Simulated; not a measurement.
# Hg4Ce2, PBE: a self-consistent calculation at fixed positions

Program: an electronic-structure code (development build), plane waves with its own PAW datasets. The cell is a known structure type with other elements put in, at an estimated volume. It was generated, and needn't be a real material.

## Input

Lengths are in Å, energies in eV and positions fractional. Keys for the starting density, mixing and convergence are left out.

```yaml
crystal:
  lattice:
    - [4.95874058, 0.0, 0.0]
    - [-2.47937029, 4.29439984, 0.0]
    - [0.0, 0.0, 7.29814708]
  atoms:
    - { symbol: Hg, position: [0.3333, 0.6667, 0.225] }
    - { symbol: Hg, position: [0.3333, 0.6667, 0.725] }
    - { symbol: Hg, position: [0.6667, 0.3333, 0.275] }
    - { symbol: Hg, position: [0.6667, 0.3333, 0.775] }
    - { symbol: Ce, position: [0.0, 0.0, 0.0] }
    - { symbol: Ce, position: [0.0, 0.0, 0.5] }
kpoints:
  mp_grid: { grid: [4, 4, 3], shift: [0.0, 0.0, 0.0] }
magnetization:
  spin_polarized: true
scf:
  occupations: { method: fermi_dirac }
hamiltonian:
  pseudopotentials: { kind: paw }
  xc: pbe
basis:
  ecutwfc: 420
```

## Result

- Free energy: -68407.3507 eV per cell, -11401.2251 eV per atom (its zero depends on the PAW datasets)
- Energy extrapolated to zero smearing: -68407.1324 eV per cell
- Valence electrons: 104
- k-points at the start of the run: 17
- Spin: collinear
- Total spin moment of the cell: about 2.5 μB

Electrons near each atom are the smooth valence density's integral over a sphere (radii in Å: Hg 1.40, Ce 1.40). The spheres may overlap, only waves up to 11 Å⁻¹ are summed, and the values aren't ionic charges. The spin moments are the program's own, from other spheres that don't overlap.

| Atom | Electrons | Spin moment, μB |
|---|---|---|
| Hg 1 | 18.66 | 0.01 |
| Hg 2 | 18.66 | 0.01 |
| Hg 3 | 18.66 | 0.01 |
| Hg 4 | 18.66 | 0.01 |
| Ce 5 | 9.29 | 1.03 |
| Ce 6 | 9.29 | 1.03 |

Long-wave Fourier components of the smooth valence density, as its integral over the cell times exp(-iG·r), in electrons:

| h k l | d, Å | Re | Im |
|---|---|---|---|
| 0 1 0 | 4.294 | -17.0 | 0.00 |
| 1 0 0 | 4.294 | -17.0 | 0.00 |
| 1 -1 0 | 4.294 | -17.0 | 0.00 |
| 0 0 2 | 3.649 | -42.7 | 0.00 |
| 0 1 2 | 2.781 | 42.6 | 0.00 |
| 0 1 -2 | 2.781 | 17.6 | 0.00 |
| 1 0 2 | 2.781 | 17.6 | 0.00 |
| 1 0 -2 | 2.781 | 42.6 | 0.00 |
| 1 -1 2 | 2.781 | 42.6 | 0.00 |
| 1 -1 -2 | 2.781 | 17.6 | 0.00 |
| 1 1 0 | 2.479 | 47.5 | 0.00 |
| 1 -2 0 | 2.479 | 47.5 | 0.00 |
| 2 -1 0 | 2.479 | 47.5 | 0.00 |
| 0 2 0 | 2.147 | -13.0 | 0.00 |

This state isn't known to be the ground state. An open f shell has many self-consistent states, and a run often ends in a higher one.
